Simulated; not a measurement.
# Lu7Te2Pd2, PBE with spin-orbit coupling: a self-consistent calculation at fixed positions

Program: an electronic-structure code (development build), plane waves with its own PAW datasets. The cell is strained, with displaced atoms. It was generated, and needn't be a real material.

## Input

Lengths are in Å, energies in eV and positions fractional. Keys for the starting density, mixing and convergence are left out.

```yaml
crystal:
  lattice:
    - [-2.032467, 7.578491, 4.669007]
    - [3.900556, -0.044909, 0.004627]
    - [1.856834, 7.641533, -4.84256]
  atoms:
    - { symbol: Lu, position: [0.971224, 0.970131, 0.033393] }
    - { symbol: Te, position: [0.26071, 0.749809, 0.73726] }
    - { symbol: Lu, position: [0.947728, 0.190501, 0.332911] }
    - { symbol: Lu, position: [0.657317, 0.363481, 0.066829] }
    - { symbol: Pd, position: [0.704577, 0.038754, 0.841225] }
    - { symbol: Pd, position: [0.18021, 0.951646, 0.298795] }
    - { symbol: Lu, position: [0.343734, 0.67236, 0.101313] }
    - { symbol: Lu, position: [0.952978, 0.704036, 0.663437] }
    - { symbol: Lu, position: [0.285632, 0.396384, 0.446746] }
    - { symbol: Lu, position: [0.575371, 0.436662, 0.730316] }
    - { symbol: Te, position: [0.664538, 0.679777, 0.341376] }
kpoints:
  mp_grid: { grid: [3, 5, 3], shift: [0.0, 0.0, 0.5] }
magnetization:
  noncollinear: true
  spin_orbit: true
scf:
  occupations: { method: gaussian, width: 0.0155 }
hamiltonian:
  pseudopotentials: { kind: paw_fr }
  xc: pbe
basis:
  ecutwfc: 420
```

## Result

- Free energy: -131167.3622 eV per cell, -11924.3057 eV per atom (its zero depends on the PAW datasets)
- Energy extrapolated to zero smearing: -131167.3615 eV per cell
- Valence electrons: 243
- k-points at the start of the run: 23
- Spin: spinor wavefunctions, with every site's spin moment under 0.01 μB

Electrons near each atom are the smooth valence density's integral over a sphere (radii in Å: Lu 1.40, Te 1.40, Pd 1.40). The spheres may overlap, only waves up to 11 Å⁻¹ are summed, and the values aren't ionic charges.

| Atom | Electrons |
|---|---|
| Lu 1 | 22.82 |
| Te 2 | 14.17 |
| Lu 3 | 23.07 |
| Lu 4 | 22.99 |
| Pd 5 | 17.60 |
| Pd 6 | 17.70 |
| Lu 7 | 23.05 |
| Lu 8 | 22.91 |
| Lu 9 | 22.97 |
| Lu 10 | 22.95 |
| Te 11 | 14.29 |

Long-wave Fourier components of the smooth valence density, as its integral over the cell times exp(-iG·r), in electrons:

| h k l | d, Å | Re | Im |
|---|---|---|---|
| 0 0 1 | 8.150 | 9.29 | -12.8 |
| 1 0 0 | 7.986 | 9.65 | 5.40 |
| 1 0 1 | 7.607 | -38.4 | 10.6 |
| 1 0 -1 | 4.757 | 7.48 | 39.2 |
| 1 0 2 | 4.518 | -1.82 | -1.90 |
| 2 0 1 | 4.434 | 15.3 | 5.21 |
| 0 0 2 | 4.075 | -19.4 | -5.15 |
| 2 0 0 | 3.993 | -8.86 | -4.24 |
| 2 0 2 | 3.804 | 13.6 | -3.17 |
| 1 -1 0 | 3.799 | 28.0 | -4.01 |
| 0 1 1 | 3.757 | 2.52 | -8.28 |
| 0 1 0 | 3.611 | -12.8 | 9.01 |
| 1 -1 -1 | 3.606 | -49.6 | 14.0 |
| 1 -1 1 | 3.301 | 12.8 | -19.1 |

This state isn't known to be the ground state.
